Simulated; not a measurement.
# Zn4Cd4Br4S7, PBE: a self-consistent calculation at fixed positions

Program: an electronic-structure code (development build), plane waves with its own PAW datasets. The cell is a crystal's, with a point defect. It was generated, and needn't be a real material.

## Input

Lengths are in Å, energies in eV and positions fractional. Keys for the starting density, mixing and convergence are left out.

```yaml
crystal:
  lattice:
    - [3.5e-05, 7.777937, 0.00025]
    - [6.290239, -1.944456, 0.000247]
    - [0.173062, 3.88867, -9.288087]
  atoms:
    - { symbol: Zn, position: [0.489876, 0.568701, 0.31015] }
    - { symbol: Zn, position: [0.984012, 0.559799, 0.29025] }
    - { symbol: Zn, position: [0.00127, 0.425313, 0.701185] }
    - { symbol: Zn, position: [0.500483, 0.427304, 0.699599] }
    - { symbol: Cd, position: [0.239405, 6.6e-05, 0.496246] }
    - { symbol: Cd, position: [0.75225, 0.006897, 0.496311] }
    - { symbol: Cd, position: [0.010113, 0.013741, 0.998495] }
    - { symbol: Cd, position: [0.498163, 0.997755, 0.010063] }
    - { symbol: Br, position: [0.273549, 0.268467, 0.068619] }
    - { symbol: Br, position: [0.781197, 0.266868, 0.073507] }
    - { symbol: Br, position: [0.196453, 0.731764, 0.954452] }
    - { symbol: Br, position: [0.716352, 0.741857, 0.919752] }
    - { symbol: S, position: [0.337738, 0.846207, 0.241267] }
    - { symbol: S, position: [0.837992, 0.851406, 0.254464] }
    - { symbol: S, position: [0.16263, 0.165227, 0.750364] }
    - { symbol: S, position: [0.663671, 0.1505, 0.74289] }
    - { symbol: S, position: [0.390235, 0.72383, 0.56558] }
    - { symbol: S, position: [0.893301, 0.701587, 0.562897] }
    - { symbol: S, position: [0.101616, 0.293368, 0.428752] }
kpoints:
  mp_grid: { grid: [3, 3, 2], shift: [0.0, 0.0, 0.0] }
magnetization:
  spin_polarized: false
scf:
  occupations: { method: tetrahedron }
  lower_state_search: "off"
hamiltonian:
  pseudopotentials: { kind: paw }
  xc: pbe
basis:
  ecutwfc: 420
```

## Result

- Free energy: -63744.8378 eV per cell, -3354.9915 eV per atom (its zero depends on the PAW datasets)
- Valence electrons: 198
- k-points at the start of the run: 10
- Spin: not polarised

Electrons near each atom are the smooth valence density's integral over a sphere (radii in Å: Zn 1.40, Cd 1.40, Br 1.40, S 1.32). The spheres may overlap, only waves up to 11 Å⁻¹ are summed, and the values aren't ionic charges.

| Atom | Electrons |
|---|---|
| Zn 1 | 10.77 |
| Zn 2 | 10.75 |
| Zn 3 | 10.80 |
| Zn 4 | 10.74 |
| Cd 5 | 18.65 |
| Cd 6 | 18.73 |
| Cd 7 | 18.87 |
| Cd 8 | 18.87 |
| Br 9 | 6.12 |
| Br 10 | 6.11 |
| Br 11 | 6.10 |
| Br 12 | 6.08 |
| S 13 | 5.28 |
| S 14 | 5.24 |
| S 15 | 5.26 |
| S 16 | 5.23 |
| S 17 | 5.13 |
| S 18 | 5.11 |
| S 19 | 5.12 |

Long-wave Fourier components of the smooth valence density, as its integral over the cell times exp(-iG·r), in electrons:

| h k l | d, Å | Re | Im |
|---|---|---|---|
| 0 0 1 | 9.288 | -5.96 | -0.47 |
| 1 0 1 | 6.912 | -4.98 | -0.64 |
| 1 0 0 | 6.886 | 6.71 | -4.06 |
| 0 1 0 | 6.289 | 38.1 | 1.62 |
| 1 -1 0 | 5.471 | 1.76 | 5.61 |
| 1 -1 1 | 5.432 | -1.64 | -2.19 |
| 0 1 1 | 5.253 | 30.6 | -5.86 |
| 0 1 -1 | 5.163 | -5.26 | -2.31 |
| 1 0 2 | 4.770 | 3.39 | -1.03 |
| 1 0 -1 | 4.744 | -0.99 | 1.13 |
| 0 0 2 | 4.644 | 38.0 | -4.58 |
| 1 -1 -1 | 4.221 | -4.14 | -5.29 |
| 1 -1 2 | 4.168 | -2.31 | 10.0 |
| 1 1 1 | 4.133 | -1.67 | 2.20 |

This state isn't known to be the ground state.
